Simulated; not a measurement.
# O3WCe, HSE06: a self-consistent calculation at fixed positions

Program: an electronic-structure code (development build), plane waves with its own PAW datasets. The cell is a known structure type with other elements put in, at an estimated volume. It was generated, and needn't be a real material.

## Input

Lengths are in Å, energies in eV and positions fractional. Keys for the starting density, mixing and convergence are left out.

```yaml
crystal:
  lattice:
    - [3.98475, 0.0, 0.0]
    - [0.0, 3.98475, 0.0]
    - [0.0, 0.0, 3.98475]
  atoms:
    - { symbol: O, position: [0.5, 0.5, 0.0] }
    - { symbol: O, position: [0.0, 0.5, 0.5] }
    - { symbol: O, position: [0.5, 0.0, 0.5] }
    - { symbol: W, position: [0.5, 0.5, 0.5], spin: 1.0 }
    - { symbol: Ce, position: [0.0, 0.0, 0.0], spin: 1.0 }
kpoints:
  mp_grid: { grid: [5, 5, 5], shift: [0, 0, 0] }
magnetization:
  spin_polarized: true
scf:
  occupations: { method: fermi_dirac }
hamiltonian:
  pseudopotentials: { kind: paw }
  xc: hse06
basis:
  ecutwfc: 420
```

## Result

- Free energy: -18669.6071 eV per cell, -3733.9214 eV per atom (its zero depends on the PAW datasets)
- Energy extrapolated to zero smearing: -18669.5708 eV per cell
- Valence electrons: 44
- k-points at the start of the run: 10
- Spin: collinear
- Total spin moment of the cell: about 1.8 μB

Electrons near each atom are the smooth valence density's integral over a sphere (radii in Å: O 0.95, W 1.40, Ce 1.40). The spheres may overlap, only waves up to 11 Å⁻¹ are summed, and the values aren't ionic charges. The spin moments are the program's own, from other spheres that don't overlap.

| Atom | Electrons | Spin moment, μB |
|---|---|---|
| O 1 | 5.82 | 0.03 |
| O 2 | 5.81 | 0.02 |
| O 3 | 5.82 | 0.03 |
| W 4 | 13.28 | 0.25 |
| Ce 5 | 9.23 | 1.09 |

Long-wave Fourier components of the smooth valence density, as its integral over the cell times exp(-iG·r), in electrons:

| h k l | d, Å | Re | Im |
|---|---|---|---|
| 0 0 1 | 3.985 | -7.87 | 0.00 |
| 0 1 0 | 3.985 | -7.87 | 0.00 |
| 1 0 0 | 3.985 | -7.89 | 0.00 |
| 0 1 1 | 2.818 | 6.58 | 0.00 |
| 0 1 -1 | 2.818 | 6.56 | 0.00 |
| 1 0 1 | 2.818 | 6.58 | 0.00 |
| 1 0 -1 | 2.818 | 6.57 | 0.00 |
| 1 1 0 | 2.818 | 6.58 | 0.00 |
| 1 -1 0 | 2.818 | 6.57 | 0.00 |
| 1 1 1 | 2.301 | 8.33 | 0.00 |
| 1 1 -1 | 2.301 | 8.31 | 0.00 |
| 1 -1 1 | 2.301 | 8.31 | 0.00 |
| 1 -1 -1 | 2.301 | 8.31 | 0.00 |
| 0 0 2 | 1.992 | 14.4 | 0.00 |

This state isn't known to be the ground state. A hybrid can settle in a wrong state on a partly filled d or f shell, so these values are doubtful.
